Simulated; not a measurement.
# O8S2Cd2, r2SCAN: a self-consistent calculation at fixed positions

Program: an electronic-structure code (development build), plane waves with its own PAW datasets. The cell matches entry 8103529 of the Crystallography Open Database, at 1.019 times its volume per atom.

## Input

Lengths are in Å, energies in eV and positions fractional. Keys for the starting density, mixing and convergence are left out.

```yaml
crystal:
  lattice:
    - [4.727593, 0.0, 0.0]
    - [0.0, 4.748624, 0.0]
    - [0.0, 0.0, 6.598827]
  atoms:
    - { symbol: O, position: [0.36, 0.6703, 0.0] }
    - { symbol: O, position: [0.64, 0.1703, 0.5] }
    - { symbol: S, position: [0.6657, 0.7306, 0.0] }
    - { symbol: S, position: [0.3343, 0.2306, 0.5] }
    - { symbol: O, position: [0.7009, 0.0421, 0.0] }
    - { symbol: O, position: [0.2991, 0.5421, 0.5] }
    - { symbol: Cd, position: [0.14161, 0.25, 0.0] }
    - { symbol: Cd, position: [0.85839, 0.75, 0.5] }
    - { symbol: O, position: [0.8052, 0.6013, 0.1798] }
    - { symbol: O, position: [0.8052, 0.6013, 0.8202] }
    - { symbol: O, position: [0.1948, 0.1013, 0.6798] }
    - { symbol: O, position: [0.1948, 0.1013, 0.3202] }
kpoints:
  mp_grid: { grid: [4, 4, 3], shift: [0.0, 0.5, 0.5] }
magnetization:
  spin_polarized: false
scf:
  occupations: { method: fermi_dirac }
  lower_state_search: "off"
hamiltonian:
  pseudopotentials: { kind: paw }
  xc: r2scan
basis:
  ecutwfc: 500
```

## Result

- Free energy: -22894.2501 eV per cell, -1907.8542 eV per atom (its zero depends on the PAW datasets)
- Energy extrapolated to zero smearing: -22894.2501 eV per cell
- Valence electrons: 100
- k-points at the start of the run: 12
- Spin: not polarised

Electrons near each atom are the smooth valence density's integral over a sphere (radii in Å: O 0.95, S 1.32, Cd 1.40). The spheres may overlap, only waves up to 11 Å⁻¹ are summed, and the values aren't ionic charges.

| Atom | Electrons |
|---|---|
| O 1 | 5.97 |
| O 2 | 5.97 |
| S 3 | 10.01 |
| S 4 | 10.01 |
| O 5 | 5.94 |
| O 6 | 5.94 |
| Cd 7 | 18.51 |
| Cd 8 | 18.51 |
| O 9 | 5.96 |
| O 10 | 5.96 |
| O 11 | 5.96 |
| O 12 | 5.96 |

Long-wave Fourier components of the smooth valence density, as its integral over the cell times exp(-iG·r), in electrons:

| h k l | d, Å | Re | Im |
|---|---|---|---|
| 1 0 0 | 4.728 | 14.1 | 0.00 |
| 0 1 1 | 3.854 | -2.82 | -13.0 |
| 0 1 -1 | 3.854 | -2.82 | -13.0 |
| 1 0 1 | 3.843 | 0.00 | -8.37 |
| 1 0 -1 | 3.843 | 0.00 | -8.37 |
| 1 1 0 | 3.350 | -28.5 | -2.64 |
| 1 -1 0 | 3.350 | 28.5 | -2.64 |
| 0 0 2 | 3.299 | 40.3 | 0.00 |
| 1 1 1 | 2.987 | -1.73 | -21.8 |
| 1 1 -1 | 2.987 | -1.73 | -21.8 |
| 1 -1 1 | 2.987 | -1.73 | 21.8 |
| 1 -1 -1 | 2.987 | -1.73 | 21.8 |
| 1 0 2 | 2.706 | 2.47 | 0.00 |
| 1 0 -2 | 2.706 | 2.47 | 0.00 |

This state isn't known to be the ground state.
